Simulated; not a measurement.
# TeRb2, PBE: a self-consistent calculation at fixed positions

Program: an electronic-structure code (development build), plane waves with its own PAW datasets. The cell is a known structure type with other elements put in, then strained and with its atoms displaced. It was generated, and needn't be a real material.

## Input

Lengths are in Å, energies in eV and positions fractional. Keys for the starting density, mixing and convergence are left out.

```yaml
crystal:
  lattice:
    - [-0.037845, 4.291008, 4.423121]
    - [4.151184, 0.224043, 4.161232]
    - [4.285516, 4.163452, 0.089711]
  atoms:
    - { symbol: Te, position: [0.982727, 0.000834, 0.998294] }
    - { symbol: Rb, position: [0.230156, 0.262311, 0.267001] }
    - { symbol: Rb, position: [0.744903, 0.758948, 0.760656] }
kpoints:
  mp_grid: { grid: [4, 4, 4], shift: [0.5, 0.0, 0.5] }
magnetization:
  spin_polarized: false
scf:
  occupations: { method: fermi_dirac }
  lower_state_search: "off"
hamiltonian:
  pseudopotentials: { kind: paw }
  xc: pbe
basis:
  ecutwfc: 420
```

## Result

- Free energy: -13517.5760 eV per cell, -4505.8587 eV per atom (its zero depends on the PAW datasets)
- Energy extrapolated to zero smearing: -13517.5760 eV per cell
- Valence electrons: 34
- k-points at the start of the run: 32
- Spin: not polarised

Electrons near each atom are the smooth valence density's integral over a sphere (radii in Å: Te 1.40, Rb 1.40). The spheres may overlap, only waves up to 11 Å⁻¹ are summed, and the values aren't ionic charges.

| Atom | Electrons |
|---|---|
| Te 1 | 14.17 |
| Rb 2 | 7.47 |
| Rb 3 | 7.47 |

Long-wave Fourier components of the smooth valence density, as its integral over the cell times exp(-iG·r), in electrons:

| h k l | d, Å | Re | Im |
|---|---|---|---|
| 1 0 0 | 5.008 | 13.8 | 1.48 |
| 1 1 1 | 4.954 | 12.9 | 1.53 |
| 0 0 1 | 4.807 | 12.8 | 0.17 |
| 0 1 0 | 4.608 | 12.6 | -0.05 |
| 0 1 1 | 4.234 | 0.62 | 1.84 |
| 1 1 0 | 4.233 | 0.42 | 1.11 |
| 1 0 1 | 4.103 | 0.42 | 1.51 |
| 2 1 1 | 3.080 | 18.0 | 2.14 |
| 1 0 -1 | 3.058 | 17.9 | 2.33 |
| 1 1 2 | 2.985 | 17.4 | -0.18 |
| 1 2 1 | 2.932 | 17.1 | -0.15 |
| 1 -1 0 | 2.909 | 16.9 | 2.18 |
| 0 1 -1 | 2.829 | 16.5 | 0.02 |
| 2 1 0 | 2.633 | 7.42 | 1.67 |

This state isn't known to be the ground state.
